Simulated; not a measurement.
# Cl7Au4, r2SCAN: a self-consistent calculation at fixed positions

Program: an electronic-structure code (development build), plane waves with its own PAW datasets. The cell is a crystal's, with a point defect. It was generated, and needn't be a real material.

## Input

Lengths are in Å, energies in eV and positions fractional. Keys for the starting density, mixing and convergence are left out.

```yaml
crystal:
  lattice:
    - [0.018743, 4.235038, -0.071744]
    - [3.105365, -2.199794, 5.818671]
    - [10.295033, 2.260228, -5.819832]
  atoms:
    - { symbol: Cl, position: [0.305005, 0.13133, 0.146826] }
    - { symbol: Cl, position: [0.814279, 0.374491, 0.35456] }
    - { symbol: Cl, position: [0.698273, 0.870276, 0.850999] }
    - { symbol: Cl, position: [0.186281, 0.628797, 0.648026] }
    - { symbol: Cl, position: [0.231252, 0.32617, 0.91606] }
    - { symbol: Cl, position: [0.318743, 0.179881, 0.587236] }
    - { symbol: Cl, position: [0.679121, 0.823684, 0.409702] }
    - { symbol: Au, position: [0.744952, 0.254321, 0.754143] }
    - { symbol: Au, position: [0.255432, 0.750026, 0.25302] }
    - { symbol: Au, position: [0.007411, 0.998358, 0.999745] }
    - { symbol: Au, position: [0.494678, 0.489931, 0.500141] }
kpoints:
  mp_grid: { grid: [5, 3, 2], shift: [0.0, 0.5, 0.5] }
magnetization:
  spin_polarized: false
scf:
  occupations: { method: fermi_dirac, width: 0.0806 }
  lower_state_search: "off"
hamiltonian:
  pseudopotentials: { kind: paw }
  xc: r2scan
total_charge: -1
basis:
  ecutwfc: 500
```

## Result

- Free energy: -60235.6569 eV per cell, -5475.9688 eV per atom (its zero depends on the PAW datasets)
- Energy extrapolated to zero smearing: -60235.5814 eV per cell
- Valence electrons: 126
- k-points at the start of the run: 15
- Spin: not polarised

Electrons near each atom are the smooth valence density's integral over a sphere (radii in Å: Cl 1.28, Au 1.40). The spheres may overlap, only waves up to 11 Å⁻¹ are summed, and the values aren't ionic charges.

| Atom | Electrons |
|---|---|
| Cl 1 | 6.21 |
| Cl 2 | 6.26 |
| Cl 3 | 6.20 |
| Cl 4 | 6.22 |
| Cl 5 | 6.22 |
| Cl 6 | 6.23 |
| Cl 7 | 6.16 |
| Au 8 | 17.56 |
| Au 9 | 17.54 |
| Au 10 | 17.86 |
| Au 11 | 17.98 |

Long-wave Fourier components of the smooth valence density, as its integral over the cell times exp(-iG·r), in electrons:

| h k l | d, Å | Re | Im |
|---|---|---|---|
| 0 0 1 | 11.796 | -5.42 | 3.50 |
| 0 1 0 | 6.566 | 2.00 | -6.32 |
| 0 0 2 | 5.898 | 1.47 | 6.78 |
| 0 1 -1 | 5.781 | 8.24 | -2.14 |
| 0 1 1 | 5.694 | 63.0 | -5.80 |
| 0 1 -2 | 4.427 | 5.48 | -1.42 |
| 0 1 2 | 4.349 | -2.95 | -5.33 |
| 1 -1 1 | 4.019 | 0.70 | 3.88 |
| 1 -1 0 | 3.981 | 5.20 | 1.11 |
| 1 0 1 | 3.955 | 6.09 | -3.13 |
| 1 0 0 | 3.933 | -3.68 | -5.74 |
| 0 0 3 | 3.932 | 0.59 | 4.46 |
| 1 -1 2 | 3.649 | 46.5 | 2.10 |
| 1 0 2 | 3.590 | -19.3 | -2.82 |

This state isn't known to be the ground state.
